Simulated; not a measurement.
# Zr2Cl2, LC-ωPBE: a self-consistent calculation at fixed positions

Program: an electronic-structure code (development build), plane waves with its own PAW datasets. The cell is a known structure type with other elements put in, at an estimated volume. It was generated, and needn't be a real material.

## Input

Lengths are in Å, energies in eV and positions fractional. Keys for the starting density, mixing and convergence are left out.

```yaml
crystal:
  lattice:
    - [3.415423, 0.0, 0.0]
    - [-1.707712, 2.957849, 0.0]
    - [-1.707712, 0.98595, 9.12281]
  atoms:
    - { symbol: Zr, position: [0.2092, 0.7908, 0.6276] }
    - { symbol: Zr, position: [0.7908, 0.2092, 0.3724] }
    - { symbol: Cl, position: [0.3917, 0.6083, 0.1751] }
    - { symbol: Cl, position: [0.6083, 0.3917, 0.8249] }
kpoints:
  mp_grid: { grid: [4, 4, 1], shift: [0, 0, 0] }
magnetization:
  spin_polarized: false
scf:
  occupations: { method: fermi_dirac, width: 0.1149 }
hamiltonian:
  pseudopotentials: { kind: paw }
  xc: lc_wpbe
basis:
  ecutwfc: 420
```

## Result

The hybrid ran on the mesh above. Its free energy and density were then corrected to a 6×6×2 mesh, by adding the change that a PBE run showed between the two meshes.

- Free energy: -10533.3678 eV per cell, -2633.3420 eV per atom (its zero depends on the PAW datasets)
- Valence electrons: 38
- k-points at the start of the run: 7
- Spin: not polarised

Electrons near each atom are the smooth valence density's integral over a sphere (radii in Å: Zr 1.40, Cl 1.28). The spheres may overlap, only waves up to 11 Å⁻¹ are summed, and the values aren't ionic charges.

| Atom | Electrons |
|---|---|
| Zr 1 | 9.84 |
| Zr 2 | 9.84 |
| Cl 3 | 6.30 |
| Cl 4 | 6.30 |

Long-wave Fourier components of the smooth valence density, as its integral over the cell times exp(-iG·r), in electrons:

| h k l | d, Å | Re | Im |
|---|---|---|---|
| 0 0 1 | 9.123 | -9.37 | 0.00 |
| 0 0 2 | 4.561 | -6.27 | 0.00 |
| 0 0 3 | 3.041 | 1.56 | 0.00 |
| 1 -1 -1 | 2.941 | -2.34 | 0.00 |
| 0 1 0 | 2.941 | -2.35 | 0.00 |
| 1 0 0 | 2.941 | -2.35 | 0.00 |
| 0 1 1 | 2.891 | -8.18 | 0.00 |
| 1 -1 0 | 2.891 | -8.20 | 0.00 |
| 1 0 -1 | 2.891 | -8.18 | 0.00 |
| 1 -1 -2 | 2.715 | -0.31 | 0.00 |
| 0 1 -1 | 2.715 | -0.30 | 0.00 |
| 1 0 1 | 2.715 | -0.30 | 0.00 |
| 0 1 2 | 2.602 | 14.5 | 0.00 |
| 1 -1 1 | 2.602 | 14.5 | 0.00 |

This state isn't known to be the ground state.
